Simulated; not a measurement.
# NdAg2, PBE: a self-consistent calculation at fixed positions

Program: an electronic-structure code (development build), plane waves with its own PAW datasets. The cell is strained, with displaced atoms. It was generated, and needn't be a real material.

## Input

Lengths are in Å, energies in eV and positions fractional. Keys for the starting density, mixing and convergence are left out.

```yaml
crystal:
  lattice:
    - [4.850809, 0.024778, 0.051973]
    - [-2.403946, 4.253581, 0.075727]
    - [0.076619, 0.173143, 7.352207]
  atoms:
    - { symbol: Nd, position: [0.997521, 0.994753, 0.997526] }
    - { symbol: Ag, position: [0.349306, 0.662867, 0.484677] }
    - { symbol: Ag, position: [0.647046, 0.321025, 0.501689] }
kpoints:
  mp_grid: { grid: [4, 4, 3], shift: [0.5, 0.5, 0.5] }
magnetization:
  spin_polarized: false
scf:
  occupations: { method: fermi_dirac }
  lower_state_search: "off"
hamiltonian:
  pseudopotentials: { kind: paw }
  xc: pbe
basis:
  ecutwfc: 420
```

## Result

- Free energy: -22507.4458 eV per cell, -7502.4819 eV per atom (its zero depends on the PAW datasets)
- Energy extrapolated to zero smearing: -22507.0224 eV per cell
- Valence electrons: 52
- k-points at the start of the run: 24
- Spin: not polarised

Electrons near each atom are the smooth valence density's integral over a sphere (radii in Å: Nd 1.40, Ag 1.40). The spheres may overlap, only waves up to 11 Å⁻¹ are summed, and the values aren't ionic charges.

| Atom | Electrons |
|---|---|
| Nd 1 | 11.36 |
| Ag 2 | 17.90 |
| Ag 3 | 17.90 |

Long-wave Fourier components of the smooth valence density, as its integral over the cell times exp(-iG·r), in electrons:

| h k l | d, Å | Re | Im |
|---|---|---|---|
| 0 0 1 | 7.345 | -23.4 | -1.33 |
| 0 1 0 | 4.262 | -5.63 | -0.44 |
| 1 0 0 | 4.232 | -9.24 | -0.07 |
| 1 -1 0 | 4.199 | -4.06 | 0.35 |
| 0 1 1 | 3.764 | 23.3 | 1.81 |
| 1 0 1 | 3.735 | 24.0 | 1.12 |
| 0 0 2 | 3.672 | 36.5 | 2.69 |
| 1 -1 -1 | 3.653 | 18.7 | -1.14 |
| 1 -1 1 | 3.637 | 21.4 | 0.04 |
| 0 1 -1 | 3.613 | 20.1 | 0.23 |
| 1 0 -1 | 3.603 | 25.9 | -0.56 |
| 0 1 2 | 2.849 | -7.31 | -1.46 |
| 1 0 2 | 2.833 | -5.84 | -0.89 |
| 1 -1 -2 | 2.771 | -1.54 | 0.66 |

This state isn't known to be the ground state.
